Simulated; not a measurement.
# B4Pd2Cl2, a composed functional: a self-consistent calculation at fixed positions

Program: an electronic-structure code (development build), plane waves with its own PAW datasets. The cell is a known structure type with other elements put in, at an estimated volume. It was generated, and needn't be a real material.

## Input

Lengths are in Å, energies in eV and positions fractional. Keys for the starting density, mixing and convergence are left out.

```yaml
crystal:
  lattice:
    - [3.19894026, 0.0, 0.0]
    - [1.59947013, -4.72161956, 0.0]
    - [0.0, 0.0, -6.98116953]
  atoms:
    - { symbol: B, position: [0.61077, 0.77846, 0.94839] }
    - { symbol: B, position: [0.38923, 0.22154, 0.44839] }
    - { symbol: B, position: [0.38923, 0.22154, 0.05161] }
    - { symbol: B, position: [0.61077, 0.77846, 0.55161] }
    - { symbol: Pd, position: [0.08659, 0.82682, 0.75] }
    - { symbol: Pd, position: [0.91341, 0.17318, 0.25] }
    - { symbol: Cl, position: [0.8391, 0.3218, 0.75] }
    - { symbol: Cl, position: [0.1609, 0.6782, 0.25] }
kpoints:
  mp_grid: { grid: [6, 4, 3], shift: [0.5, 0.5, 0.5] }
magnetization:
  spin_polarized: false
scf:
  occupations: { method: gaussian, width: 0.0701 }
  lower_state_search: "off"
hamiltonian:
  pseudopotentials: { kind: paw }
  xc: { exchange: { pbe: 0.6, slater: 0.4 }, correlation: pbesol }
basis:
  ecutwfc: 420
```

## Result

- Free energy: -16540.6088 eV per cell, -2067.5761 eV per atom (its zero depends on the PAW datasets)
- Energy extrapolated to zero smearing: -16540.6028 eV per cell
- Valence electrons: 62
- k-points at the start of the run: 24
- Spin: not polarised

Electrons near each atom are the smooth valence density's integral over a sphere (radii in Å: B 1.15, Pd 1.40, Cl 1.28). The spheres may overlap, only waves up to 11 Å⁻¹ are summed, and the values aren't ionic charges.

| Atom | Electrons |
|---|---|
| B 1 | 2.44 |
| B 2 | 2.44 |
| B 3 | 2.44 |
| B 4 | 2.44 |
| Pd 5 | 17.71 |
| Pd 6 | 17.71 |
| Cl 7 | 6.21 |
| Cl 8 | 6.21 |

Long-wave Fourier components of the smooth valence density, as its integral over the cell times exp(-iG·r), in electrons:

| h k l | d, Å | Re | Im |
|---|---|---|---|
| 0 1 0 | 4.722 | 10.8 | 0.00 |
| 0 1 1 | 3.911 | -18.3 | 0.00 |
| 0 1 -1 | 3.911 | 18.3 | 0.00 |
| 0 0 2 | 3.491 | -29.0 | 0.00 |
| 1 0 0 | 3.030 | 19.8 | 0.00 |
| 1 1 0 | 3.030 | 19.8 | 0.00 |
| 0 1 2 | 2.807 | -6.71 | 0.00 |
| 0 1 -2 | 2.807 | -6.71 | 0.00 |
| 1 0 1 | 2.779 | 5.17 | 0.00 |
| 1 0 -1 | 2.779 | -5.17 | 0.00 |
| 1 1 1 | 2.779 | -5.17 | 0.00 |
| 1 1 -1 | 2.779 | 5.17 | 0.00 |
| 0 2 0 | 2.361 | -16.0 | 0.00 |
| 1 0 2 | 2.288 | -18.8 | 0.00 |

This state isn't known to be the ground state.
